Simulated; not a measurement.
# Zr4Ge4Se4, LDA: a self-consistent calculation at fixed positions

Program: an electronic-structure code (development build), plane waves with its own PAW datasets. The cell is a known structure type with other elements put in, at an estimated volume. It was generated, and needn't be a real material.

## Input

Lengths are in Å, energies in eV and positions fractional. Keys for the starting density, mixing and convergence are left out.

```yaml
crystal:
  lattice:
    - [6.272303, 0.0, 0.0]
    - [0.0, 6.272303, 0.0]
    - [0.0, 0.0, 6.272303]
  atoms:
    - { symbol: Zr, position: [0.307, 0.307, 0.307] }
    - { symbol: Zr, position: [0.193, 0.693, 0.807] }
    - { symbol: Zr, position: [0.807, 0.193, 0.693] }
    - { symbol: Zr, position: [0.693, 0.807, 0.193] }
    - { symbol: Ge, position: [0.928, 0.928, 0.928] }
    - { symbol: Ge, position: [0.572, 0.072, 0.428] }
    - { symbol: Ge, position: [0.428, 0.572, 0.072] }
    - { symbol: Ge, position: [0.072, 0.428, 0.572] }
    - { symbol: Se, position: [0.572, 0.572, 0.572] }
    - { symbol: Se, position: [0.928, 0.428, 0.072] }
    - { symbol: Se, position: [0.072, 0.928, 0.428] }
    - { symbol: Se, position: [0.428, 0.072, 0.928] }
kpoints:
  mp_grid: { grid: [3, 3, 3], shift: [0.5, 0.5, 0.5] }
magnetization:
  spin_polarized: false
scf:
  occupations: { method: fermi_dirac, width: 0.0715 }
  lower_state_search: "off"
hamiltonian:
  pseudopotentials: { kind: paw }
  xc: lda
basis:
  ecutwfc: 420
```

## Result

- Free energy: -54702.5048 eV per cell, -4558.5421 eV per atom (its zero depends on the PAW datasets)
- Energy extrapolated to zero smearing: -54702.3839 eV per cell
- Valence electrons: 168
- k-points at the start of the run: 4
- Spin: not polarised

Electrons near each atom are the smooth valence density's integral over a sphere (radii in Å: Zr 1.40, Ge 1.40, Se 1.40). The spheres may overlap, only waves up to 11 Å⁻¹ are summed, and the values aren't ionic charges.

| Atom | Electrons |
|---|---|
| Zr 1 | 10.46 |
| Zr 2 | 10.46 |
| Zr 3 | 10.46 |
| Zr 4 | 10.46 |
| Ge 5 | 13.49 |
| Ge 6 | 13.49 |
| Ge 7 | 13.49 |
| Ge 8 | 13.49 |
| Se 9 | 14.94 |
| Se 10 | 14.94 |
| Se 11 | 14.94 |
| Se 12 | 14.94 |

Long-wave Fourier components of the smooth valence density, as its integral over the cell times exp(-iG·r), in electrons:

| h k l | d, Å | Re | Im |
|---|---|---|---|
| 0 1 1 | 4.435 | 0.00 | 8.59 |
| 0 1 -1 | 4.435 | 0.00 | 8.59 |
| 1 0 1 | 4.435 | 0.00 | 8.59 |
| 1 0 -1 | 4.435 | 0.00 | -8.59 |
| 1 1 0 | 4.435 | 0.00 | 8.59 |
| 1 -1 0 | 4.435 | 0.00 | 8.59 |
| 1 1 1 | 3.621 | -5.35 | 16.0 |
| 1 1 -1 | 3.621 | -5.35 | -16.0 |
| 1 -1 1 | 3.621 | -5.35 | -16.0 |
| 1 -1 -1 | 3.621 | -5.35 | 16.0 |
| 0 0 2 | 3.136 | 33.4 | 0.00 |
| 0 2 0 | 3.136 | 33.4 | 0.00 |
| 2 0 0 | 3.136 | 33.4 | 0.00 |
| 0 1 2 | 2.805 | 0.00 | 50.9 |

This state isn't known to be the ground state.
